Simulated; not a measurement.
# Pd2Mn2K2F4Zn, r2SCAN: a self-consistent calculation at fixed positions

Program: an electronic-structure code (development build), plane waves with its own PAW datasets. The cell is a stack of two films. It was generated, and needn't be a real material.

## Input

Lengths are in Å, energies in eV and positions fractional. Keys for the starting density, mixing and convergence are left out.

```yaml
crystal:
  lattice:
    - [3.52765, 0.036918, -0.05435]
    - [0.036918, 3.576672, 0.053348]
    - [-0.210569, 0.206686, 14.363996]
  atoms:
    - { symbol: Pd, position: [0.508594, 0.424489, 0.124879], spin: -1.0 }
    - { symbol: Pd, position: [0.581689, 0.352458, 0.305008], spin: -1.0 }
    - { symbol: Mn, position: [0.06796, 0.905412, 0.047594], spin: 4.5 }
    - { symbol: Mn, position: [0.049495, 0.982134, 0.206116], spin: 4.5 }
    - { symbol: K, position: [0.308448, 0.601855, 0.860567] }
    - { symbol: K, position: [0.282287, 0.601743, 0.503419] }
    - { symbol: F, position: [0.800869, 0.58718, 0.690293] }
    - { symbol: F, position: [0.351531, 0.056336, 0.676209] }
    - { symbol: Zn, position: [0.817395, 0.07597, 0.680894] }
    - { symbol: F, position: [0.831741, 0.083835, 0.490411] }
    - { symbol: F, position: [0.780307, 0.084553, 0.851435] }
kpoints:
  mp_grid: { grid: [5, 5, 2], shift: [0.0, 0.5, 0.5] }
magnetization:
  spin_polarized: true
scf:
  occupations: { method: fermi_dirac }
hamiltonian:
  pseudopotentials: { kind: paw }
  xc: r2scan
total_charge: -1
basis:
  ecutwfc: 500
```

## Result

- Free energy: -31423.3319 eV per cell, -2856.6665 eV per atom (its zero depends on the PAW datasets)
- Energy extrapolated to zero smearing: -31423.2993 eV per cell
- Valence electrons: 125
- k-points at the start of the run: 25
- Spin: collinear
- Total spin moment of the cell: about -0.1 μB

Electrons near each atom are the smooth valence density's integral over a sphere (radii in Å: Pd 1.40, Mn 1.40, K 1.40, F 0.96, Zn 1.40). The spheres may overlap, only waves up to 11 Å⁻¹ are summed, and the values aren't ionic charges. The spin moments are the program's own, from other spheres that don't overlap.

| Atom | Electrons | Spin moment, μB |
|---|---|---|
| Pd 1 | 17.48 | -0.08 |
| Pd 2 | 17.27 | 0.13 |
| Mn 3 | 14.17 | -3.90 |
| Mn 4 | 14.24 | 3.84 |
| K 5 | 7.95 | -0.01 |
| K 6 | 7.95 | 0.00 |
| F 7 | 6.88 | 0.00 |
| F 8 | 6.93 | 0.00 |
| Zn 9 | 13.34 | 0.00 |
| F 10 | 6.73 | 0.00 |
| F 11 | 6.74 | -0.01 |

Long-wave Fourier components of the smooth valence density, as its integral over the cell times exp(-iG·r), in electrons:

| h k l | d, Å | Re | Im |
|---|---|---|---|
| 0 0 1 | 14.354 | 8.11 | -12.3 |
| 0 0 2 | 7.177 | -18.0 | -24.8 |
| 0 0 3 | 4.785 | -2.52 | -6.17 |
| 0 0 4 | 3.589 | -2.90 | 2.41 |
| 0 1 0 | 3.575 | 10.6 | -11.3 |
| 1 0 0 | 3.526 | -0.66 | 8.19 |
| 0 1 1 | 3.493 | -6.84 | 16.9 |
| 1 0 -1 | 3.449 | 10.9 | -17.4 |
| 0 1 -1 | 3.445 | 10.4 | -2.61 |
| 1 0 1 | 3.400 | -2.70 | -2.36 |
| 0 1 2 | 3.239 | 1.46 | 3.79 |
| 1 0 -2 | 3.204 | 10.4 | -5.69 |
| 0 1 -2 | 3.163 | -2.96 | 23.4 |
| 1 0 2 | 3.127 | 4.90 | -19.7 |

This state isn't known to be the ground state.
